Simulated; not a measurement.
# Hg3Sr3O6, a composed functional: a self-consistent calculation at fixed positions

Program: an electronic-structure code (development build), plane waves with its own PAW datasets. The cell is a slab in vacuum. It was generated, and needn't be a real material.

## Input

Lengths are in Å, energies in eV and positions fractional. Keys for the starting density, mixing and convergence are left out.

```yaml
crystal:
  lattice:
    - [3.70263, 0.0, 0.0]
    - [1.790362, 3.225999, 0.0]
    - [0.0, 0.0, 33.26144311]
  atoms:
    - { symbol: Hg, position: [0.380358, 0.866002, 0.43633456] }
    - { symbol: Hg, position: [0.634016, 0.359941, 0.25555115] }
    - { symbol: Hg, position: [0.018456, 0.393355, 0.61828229] }
    - { symbol: Sr, position: [0.383401, 0.719953, 0.71070155] }
    - { symbol: Sr, position: [0.635719, 0.193733, 0.52674585] }
    - { symbol: Sr, position: [4.0e-05, 0.562273, 0.34546227] }
    - { symbol: O, position: [0.007731, 0.36873, 0.67332187] }
    - { symbol: O, position: [0.370701, 0.840497, 0.49232072] }
    - { symbol: O, position: [0.632348, 0.328468, 0.31040305] }
    - { symbol: O, position: [0.007322, 0.430214, 0.5626232] }
    - { symbol: O, position: [0.643763, 0.063551, 0.74444885] }
    - { symbol: O, position: [0.386854, 0.899814, 0.3795412] }
kpoints:
  mp_grid: { grid: [6, 6, 1], shift: [0.0, 0.0, 0.0] }
magnetization:
  spin_polarized: false
scf:
  occupations: { method: methfessel_paxton, width: 0.0287 }
  lower_state_search: "off"
hamiltonian:
  pseudopotentials: { kind: paw }
  xc: { exchange: rpbe, correlation: lyp }
efield:
  axis: 3
  dipole_correction: true
  amplitude: -0.246
basis:
  ecutwfc: 420
```

## Result

- Free energy: -55510.8039 eV per cell, -4625.9003 eV per atom (its zero depends on the PAW datasets)
- Energy extrapolated to zero smearing: -55510.8036 eV per cell
- Valence electrons: 126
- k-points at the start of the run: 20
- Spin: not polarised

Electrons near each atom are the smooth valence density's integral over a sphere (radii in Å: Hg 1.40, Sr 1.40, O 0.95). The spheres may overlap, only waves up to 11 Å⁻¹ are summed, and the values aren't ionic charges.

| Atom | Electrons |
|---|---|
| Hg 1 | 19.13 |
| Hg 2 | 18.84 |
| Hg 3 | 19.26 |
| Sr 4 | 8.24 |
| Sr 5 | 8.28 |
| Sr 6 | 8.28 |
| O 7 | 5.77 |
| O 8 | 5.79 |
| O 9 | 5.80 |
| O 10 | 5.80 |
| O 11 | 5.46 |
| O 12 | 5.77 |

Long-wave Fourier components of the smooth valence density, as its integral over the cell times exp(-iG·r), in electrons:

| h k l | d, Å | Re | Im |
|---|---|---|---|
| 0 0 1 | 33.261 | -72.5 | -7.42 |
| 0 0 2 | 16.631 | -10.4 | -1.72 |
| 0 0 3 | 11.087 | 21.4 | 7.82 |
| 0 0 4 | 8.315 | 8.77 | 5.07 |
| 0 0 5 | 6.652 | -4.07 | -15.9 |
| 0 0 6 | 5.544 | -19.2 | 7.88 |
| 0 0 7 | 4.752 | 9.01 | 0.30 |
| 0 0 8 | 4.158 | 13.9 | 4.28 |
| 0 0 9 | 3.696 | -4.88 | -2.09 |
| 0 0 10 | 3.326 | -16.3 | -17.4 |
| 1 0 0 | 3.237 | -10.9 | -0.06 |
| 0 1 0 | 3.226 | -12.9 | -11.1 |
| 1 0 1 | 3.222 | 9.07 | 32.3 |
| 1 0 -1 | 3.222 | -6.08 | -10.9 |

This state isn't known to be the ground state.
